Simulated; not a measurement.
# ZnCa2Au2, r2SCAN: a self-consistent calculation at fixed positions

Program: an electronic-structure code (development build), plane waves with its own PAW datasets. The cell is a known structure type with other elements put in, then strained and with its atoms displaced. It was generated, and needn't be a real material.

## Input

Lengths are in Å, energies in eV and positions fractional. Keys for the starting density, mixing and convergence are left out.

```yaml
crystal:
  lattice:
    - [0.026726, 3.859547, -0.098283]
    - [3.901689, 0.026726, 0.023847]
    - [1.922089, 2.116723, -6.890789]
  atoms:
    - { symbol: Zn, position: [0.001703, 0.003046, 0.995612] }
    - { symbol: Ca, position: [0.342952, 0.335683, 0.325135] }
    - { symbol: Ca, position: [0.671724, 0.673031, 0.673638] }
    - { symbol: Au, position: [0.13707, 0.126108, 0.712456] }
    - { symbol: Au, position: [0.857107, 0.861795, 0.292213] }
kpoints:
  mp_grid: { grid: [5, 5, 3], shift: [0.5, 0.0, 0.0] }
magnetization:
  spin_polarized: false
scf:
  occupations: { method: fermi_dirac }
  lower_state_search: "off"
hamiltonian:
  pseudopotentials: { kind: paw }
  xc: r2scan
basis:
  ecutwfc: 500
```

## Result

- Free energy: -33293.1341 eV per cell, -6658.6268 eV per atom (its zero depends on the PAW datasets)
- Energy extrapolated to zero smearing: -33293.0982 eV per cell
- Valence electrons: 70
- k-points at the start of the run: 38
- Spin: not polarised

Electrons near each atom are the smooth valence density's integral over a sphere (radii in Å: Zn 1.40, Ca 1.40, Au 1.40). The spheres may overlap, only waves up to 11 Å⁻¹ are summed, and the values aren't ionic charges.

| Atom | Electrons |
|---|---|
| Zn 1 | 13.09 |
| Ca 2 | 8.73 |
| Ca 3 | 8.76 |
| Au 4 | 18.53 |
| Au 5 | 18.42 |

Long-wave Fourier components of the smooth valence density, as its integral over the cell times exp(-iG·r), in electrons:

| h k l | d, Å | Re | Im |
|---|---|---|---|
| 0 0 1 | 6.846 | -5.45 | 0.40 |
| 0 1 0 | 3.765 | 21.7 | 0.72 |
| 1 0 1 | 3.761 | 18.7 | 0.51 |
| 0 1 1 | 3.739 | 17.3 | 0.60 |
| 1 0 0 | 3.663 | 20.0 | 0.54 |
| 0 0 2 | 3.423 | -21.0 | 1.12 |
| 1 0 2 | 3.022 | -2.23 | 0.19 |
| 0 1 -1 | 2.985 | -0.99 | -1.84 |
| 0 1 2 | 2.947 | -2.49 | -0.11 |
| 1 0 -1 | 2.874 | -1.33 | -1.54 |
| 1 1 1 | 2.762 | 39.8 | 0.16 |
| 1 -1 0 | 2.723 | 39.5 | -0.55 |
| 1 1 2 | 2.586 | -3.58 | 0.27 |
| 1 -1 1 | 2.570 | -1.06 | 0.49 |

This state isn't known to be the ground state.
